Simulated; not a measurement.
# Tl2I6PtBr, a composed functional: a self-consistent calculation at fixed positions

Program: an electronic-structure code (development build), plane waves with its own PAW datasets. The cell is a crystal's, with a point defect. It was generated, and needn't be a real material.

## Input

Lengths are in Å, energies in eV and positions fractional. Keys for the starting density, mixing and convergence are left out.

```yaml
crystal:
  lattice:
    - [-0.028346, 5.378933, 5.380506]
    - [5.483155, -0.042445, 5.394605]
    - [5.607321, 5.517198, -0.16661]
  atoms:
    - { symbol: Tl, position: [0.256593, 0.249658, 0.24832] }
    - { symbol: Tl, position: [0.736916, 0.759363, 0.755524] }
    - { symbol: I, position: [0.224133, 0.243917, 0.763474] }
    - { symbol: I, position: [0.752815, 0.766181, 0.24292] }
    - { symbol: I, position: [0.749501, 0.230344, 0.252958] }
    - { symbol: I, position: [0.23256, 0.761279, 0.778856] }
    - { symbol: I, position: [0.24966, 0.755298, 0.242205] }
    - { symbol: I, position: [0.764044, 0.216821, 0.784536] }
    - { symbol: Pt, position: [0.974782, 0.990572, 0.009412] }
    - { symbol: Br, position: [0.981383, 0.553006, 0.468187] }
kpoints:
  mp_grid: { grid: [3, 3, 3], shift: [0.5, 0.0, 0.0] }
magnetization:
  spin_polarized: false
scf:
  occupations: { method: cold, width: 0.0708 }
  lower_state_search: "off"
hamiltonian:
  pseudopotentials: { kind: paw }
  xc: { exchange: { rpw86: 0.53, b88: 0.47 }, correlation: pbe }
basis:
  ecutwfc: 420
```

## Result

- Free energy: -83711.2138 eV per cell, -8371.1214 eV per atom (its zero depends on the PAW datasets)
- Energy extrapolated to zero smearing: -83711.2116 eV per cell
- Valence electrons: 153
- k-points at the start of the run: 14
- Spin: not polarised

Electrons near each atom are the smooth valence density's integral over a sphere (radii in Å: Tl 1.40, I 1.40, Pt 1.40, Br 1.40). The spheres may overlap, only waves up to 11 Å⁻¹ are summed, and the values aren't ionic charges.

| Atom | Electrons |
|---|---|
| Tl 1 | 11.13 |
| Tl 2 | 11.15 |
| I 3 | 15.07 |
| I 4 | 15.24 |
| I 5 | 15.10 |
| I 6 | 15.14 |
| I 7 | 15.14 |
| I 8 | 15.25 |
| Pt 9 | 17.36 |
| Br 10 | 6.35 |

Long-wave Fourier components of the smooth valence density, as its integral over the cell times exp(-iG·r), in electrons:

| h k l | d, Å | Re | Im |
|---|---|---|---|
| 0 0 1 | 6.516 | 19.2 | -2.61 |
| 0 1 0 | 6.324 | 19.7 | 3.00 |
| 1 0 0 | 6.300 | 25.4 | 3.30 |
| 1 1 1 | 6.257 | 29.6 | 2.23 |
| 0 1 1 | 5.557 | 28.6 | 0.85 |
| 1 1 0 | 5.467 | 17.6 | 7.03 |
| 1 0 1 | 5.466 | 18.3 | 3.50 |
| 1 0 -1 | 3.951 | 2.20 | -1.30 |
| 0 1 -1 | 3.930 | 10.6 | -1.46 |
| 1 1 2 | 3.930 | 2.95 | 5.80 |
| 1 -1 0 | 3.865 | 2.57 | 5.30 |
| 1 2 1 | 3.845 | 2.53 | 4.54 |
| 2 1 1 | 3.804 | 9.67 | 5.21 |
| 0 1 2 | 3.393 | 6.28 | -0.18 |

This state isn't known to be the ground state.
